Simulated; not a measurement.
# MnInNi2, HSE06: a self-consistent calculation at fixed positions

Program: an electronic-structure code (development build), plane waves with its own PAW datasets. The cell is strained, with displaced atoms. It was generated, and needn't be a real material.

## Input

Lengths are in Å, energies in eV and positions fractional. Keys for the starting density, mixing and convergence are left out.

```yaml
crystal:
  lattice:
    - [-0.019878, 2.973142, 2.962707]
    - [2.986235, -0.021836, 2.964665]
    - [2.940721, 2.929586, 0.023678]
  atoms:
    - { symbol: Mn, position: [0.500515, 0.504936, 0.511182], spin: 4.5 }
    - { symbol: In, position: [0.005662, 0.015165, 0.993804], spin: 0.0 }
    - { symbol: Ni, position: [0.274954, 0.217813, 0.266368], spin: 2.0 }
    - { symbol: Ni, position: [0.742293, 0.743393, 0.735981], spin: 2.0 }
kpoints:
  mp_grid: { grid: [3, 3, 3], shift: [0, 0, 0] }
magnetization:
  spin_polarized: true
scf:
  occupations: { method: fermi_dirac }
hamiltonian:
  pseudopotentials: { kind: paw }
  xc: hse06
basis:
  ecutwfc: 420
```

## Result

The hybrid ran on the mesh above. Its free energy and density were then corrected to a 5×5×5 mesh, by adding the change that a PBE run showed between the two meshes.

- Free energy: -21176.0203 eV per cell, -5294.0051 eV per atom (its zero depends on the PAW datasets)
- Valence electrons: 64
- k-points at the start of the run: 14
- Spin: collinear
- Total spin moment of the cell: about 5.7 μB

Electrons near each atom are the smooth valence density's integral over a sphere (radii in Å: Mn 1.40, In 1.40, Ni 1.38). The spheres may overlap, only waves up to 11 Å⁻¹ are summed, and the values aren't ionic charges. The spin moments are the program's own, from other spheres that don't overlap.

| Atom | Electrons | Spin moment, μB |
|---|---|---|
| Mn 1 | 14.50 | 4.00 |
| In 2 | 12.02 | -0.02 |
| Ni 3 | 17.97 | 0.77 |
| Ni 4 | 17.97 | 0.78 |

Long-wave Fourier components of the smooth valence density, as its integral over the cell times exp(-iG·r), in electrons:

| h k l | d, Å | Re | Im |
|---|---|---|---|
| 0 1 0 | 3.447 | -0.41 | -0.17 |
| 1 0 0 | 3.444 | -5.69 | -0.11 |
| 1 1 1 | 3.414 | 0.73 | 0.60 |
| 0 0 1 | 3.377 | -5.46 | 1.13 |
| 0 1 1 | 2.973 | -9.27 | -4.60 |
| 1 0 1 | 2.962 | -8.86 | 0.91 |
| 1 1 0 | 2.952 | -9.42 | -3.19 |
| 1 -1 0 | 2.122 | 34.4 | -3.26 |
| 1 2 1 | 2.104 | 34.2 | 1.95 |
| 2 1 1 | 2.099 | 34.1 | -1.35 |
| 1 0 -1 | 2.086 | 34.5 | -0.86 |
| 0 1 -1 | 2.083 | 34.0 | 2.40 |
| 1 1 2 | 2.075 | 33.7 | -0.50 |
| 0 2 1 | 1.805 | -3.89 | -0.01 |

This state isn't known to be the ground state.
